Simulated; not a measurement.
# Ag2Cd4Ga2S8, a composed functional: a self-consistent calculation at fixed positions

Program: an electronic-structure code (development build), plane waves with its own PAW datasets. The cell is a slab in vacuum. It was generated, and needn't be a real material.

## Input

Lengths are in Å, energies in eV and positions fractional. Keys for the starting density, mixing and convergence are left out.

```yaml
crystal:
  lattice:
    - [6.772196, 0.0, 0.0]
    - [-0.007611, -7.928618, 0.0]
    - [0.0, 0.0, 21.35059176]
  atoms:
    - { symbol: Ag, position: [0.331267, 0.970349, 0.59996223] }
    - { symbol: Ag, position: [0.689256, 0.468911, 0.44966038] }
    - { symbol: Cd, position: [0.821318, 0.235498, 0.60188457] }
    - { symbol: Cd, position: [0.193548, 0.268259, 0.45644069] }
    - { symbol: Cd, position: [0.835279, 0.740931, 0.59694747] }
    - { symbol: Cd, position: [0.175103, 0.728122, 0.46024228] }
    - { symbol: Ga, position: [0.332638, 0.445954, 0.60000984] }
    - { symbol: Ga, position: [0.686846, 0.022172, 0.46468979] }
    - { symbol: S, position: [0.145425, 0.272799, 0.58121615] }
    - { symbol: S, position: [0.85871, 0.240334, 0.40799286] }
    - { symbol: S, position: [0.174392, 0.749985, 0.56692982] }
    - { symbol: S, position: [0.815088, 0.769851, 0.41419158] }
    - { symbol: S, position: [0.688588, 0.966888, 0.55306938] }
    - { symbol: S, position: [0.313791, 0.480421, 0.39811543] }
    - { symbol: S, position: [0.645749, 0.485204, 0.57702534] }
    - { symbol: S, position: [0.338109, 0.993097, 0.43500411] }
kpoints:
  mp_grid: { grid: [3, 3, 1], shift: [0.0, 0.5, 0.0] }
magnetization:
  spin_polarized: false
scf:
  occupations: { method: cold, width: 0.0141 }
  lower_state_search: "off"
hamiltonian:
  pseudopotentials: { kind: paw }
  xc:
    exchange: { pbe: { weight: 1.0, kappa: 0.686, mu: 0.1886 } }
    correlation: pbe
efield:
  axis: 3
  dipole_correction: true
basis:
  ecutwfc: 420
```

## Result

- Free energy: -62731.9300 eV per cell, -3920.7456 eV per atom (its zero depends on the PAW datasets)
- Energy extrapolated to zero smearing: -62731.9300 eV per cell
- Valence electrons: 192
- k-points at the start of the run: 5
- Spin: not polarised

Electrons near each atom are the smooth valence density's integral over a sphere (radii in Å: Ag 1.40, Cd 1.40, Ga 1.40, S 1.32). The spheres may overlap, only waves up to 11 Å⁻¹ are summed, and the values aren't ionic charges.

| Atom | Electrons |
|---|---|
| Ag 1 | 18.16 |
| Ag 2 | 18.03 |
| Cd 3 | 18.92 |
| Cd 4 | 18.98 |
| Cd 5 | 18.96 |
| Cd 6 | 18.92 |
| Ga 7 | 12.50 |
| Ga 8 | 12.50 |
| S 9 | 5.77 |
| S 10 | 5.29 |
| S 11 | 5.63 |
| S 12 | 5.16 |
| S 13 | 5.79 |
| S 14 | 5.28 |
| S 15 | 5.45 |
| S 16 | 5.32 |

Long-wave Fourier components of the smooth valence density, as the integral over the cell of the density times exp(-iG·r), in electrons:

| h k l | d, Å | Re | Im |
|---|---|---|---|
| 0 0 1 | 21.351 | -168 | 20.4 |
| 0 0 2 | 10.675 | 106 | -27.5 |
| 0 1 0 | 7.929 | -3.26 | -5.55 |
| 0 1 1 | 7.433 | 1.70 | 11.6 |
| 0 1 -1 | 7.433 | 4.13 | -2.95 |
| 0 0 3 | 7.117 | -29.6 | 14.9 |
| 1 0 0 | 6.772 | 7.36 | 0.02 |
| 1 0 1 | 6.455 | -10.9 | 1.62 |
| 1 0 -1 | 6.455 | -1.94 | 0.19 |
| 0 1 2 | 6.365 | 0.85 | -13.2 |
| 0 1 -2 | 6.365 | -4.84 | 10.7 |
| 1 0 2 | 5.719 | 11.7 | -4.22 |
| 1 0 -2 | 5.719 | -3.71 | -2.32 |
| 0 0 4 | 5.338 | -33.7 | 14.3 |

This state isn't known to be the ground state.
